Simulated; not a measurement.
# Tl4Ca2Cd8, r2SCAN: a self-consistent calculation at fixed positions

Program: an electronic-structure code (development build), plane waves with its own PAW datasets. The cell is a known structure type with other elements put in, at an estimated volume. It was generated, and needn't be a real material.

## Input

Lengths are in Å, energies in eV and positions fractional. Keys for the starting density, mixing and convergence are left out.

```yaml
crystal:
  lattice:
    - [3.873139, 0.0, 0.0]
    - [1.936569, -6.418544, 0.0]
    - [0.0, 0.0, -12.204667]
  atoms:
    - { symbol: Tl, position: [0.3652, 0.2696, 0.9275] }
    - { symbol: Tl, position: [0.6348, 0.7304, 0.4275] }
    - { symbol: Tl, position: [0.6348, 0.7304, 0.0725] }
    - { symbol: Tl, position: [0.3652, 0.2696, 0.5725] }
    - { symbol: Ca, position: [0.1076, 0.7848, 0.75] }
    - { symbol: Ca, position: [0.8924, 0.2152, 0.25] }
    - { symbol: Cd, position: [0.287, 0.426, 0.372] }
    - { symbol: Cd, position: [0.713, 0.574, 0.872] }
    - { symbol: Cd, position: [0.713, 0.574, 0.628] }
    - { symbol: Cd, position: [0.287, 0.426, 0.128] }
    - { symbol: Cd, position: [0.0, 0.0, 0.0] }
    - { symbol: Cd, position: [0.0, 0.0, 0.5] }
    - { symbol: Cd, position: [0.461, 0.078, 0.75] }
    - { symbol: Cd, position: [0.539, 0.922, 0.25] }
kpoints:
  mp_grid: { grid: [5, 3, 2], shift: [0.5, 0.0, 0.5] }
magnetization:
  spin_polarized: false
scf:
  occupations: { method: fermi_dirac }
  lower_state_search: "off"
hamiltonian:
  pseudopotentials: { kind: paw }
  xc: r2scan
basis:
  ecutwfc: 500
```

## Result

- Free energy: -115614.4934 eV per cell, -8258.1781 eV per atom (its zero depends on the PAW datasets)
- Energy extrapolated to zero smearing: -115614.3790 eV per cell
- Valence electrons: 232
- k-points at the start of the run: 8
- Spin: not polarised

Electrons near each atom are the smooth valence density's integral over a sphere (radii in Å: Tl 1.40, Ca 1.40, Cd 1.40). The spheres may overlap, only waves up to 11 Å⁻¹ are summed, and the values aren't ionic charges.

| Atom | Electrons |
|---|---|
| Tl 1 | 11.64 |
| Tl 2 | 11.64 |
| Tl 3 | 11.64 |
| Tl 4 | 11.64 |
| Ca 5 | 8.76 |
| Ca 6 | 8.76 |
| Cd 7 | 18.97 |
| Cd 8 | 18.97 |
| Cd 9 | 18.97 |
| Cd 10 | 18.97 |
| Cd 11 | 18.91 |
| Cd 12 | 18.91 |
| Cd 13 | 19.11 |
| Cd 14 | 19.11 |

Long-wave Fourier components of the smooth valence density, as its integral over the cell times exp(-iG·r), in electrons:

| h k l | d, Å | Re | Im |
|---|---|---|---|
| 0 1 0 | 6.418 | 1.61 | 0.00 |
| 0 0 2 | 6.102 | 7.36 | 0.00 |
| 0 1 1 | 5.681 | -3.52 | 0.00 |
| 0 1 -1 | 5.681 | 3.52 | 0.00 |
| 0 1 2 | 4.423 | 0.12 | 0.00 |
| 0 1 -2 | 4.423 | 0.12 | 0.00 |
| 1 0 0 | 3.708 | -25.4 | 0.00 |
| 1 1 0 | 3.708 | -25.4 | 0.00 |
| 1 0 1 | 3.548 | -16.0 | 0.00 |
| 1 0 -1 | 3.548 | 16.0 | 0.00 |
| 1 1 1 | 3.548 | 16.0 | 0.00 |
| 1 1 -1 | 3.548 | -16.0 | 0.00 |
| 0 1 3 | 3.436 | 11.8 | 0.00 |
| 0 1 -3 | 3.436 | -11.8 | 0.00 |

This state isn't known to be the ground state.
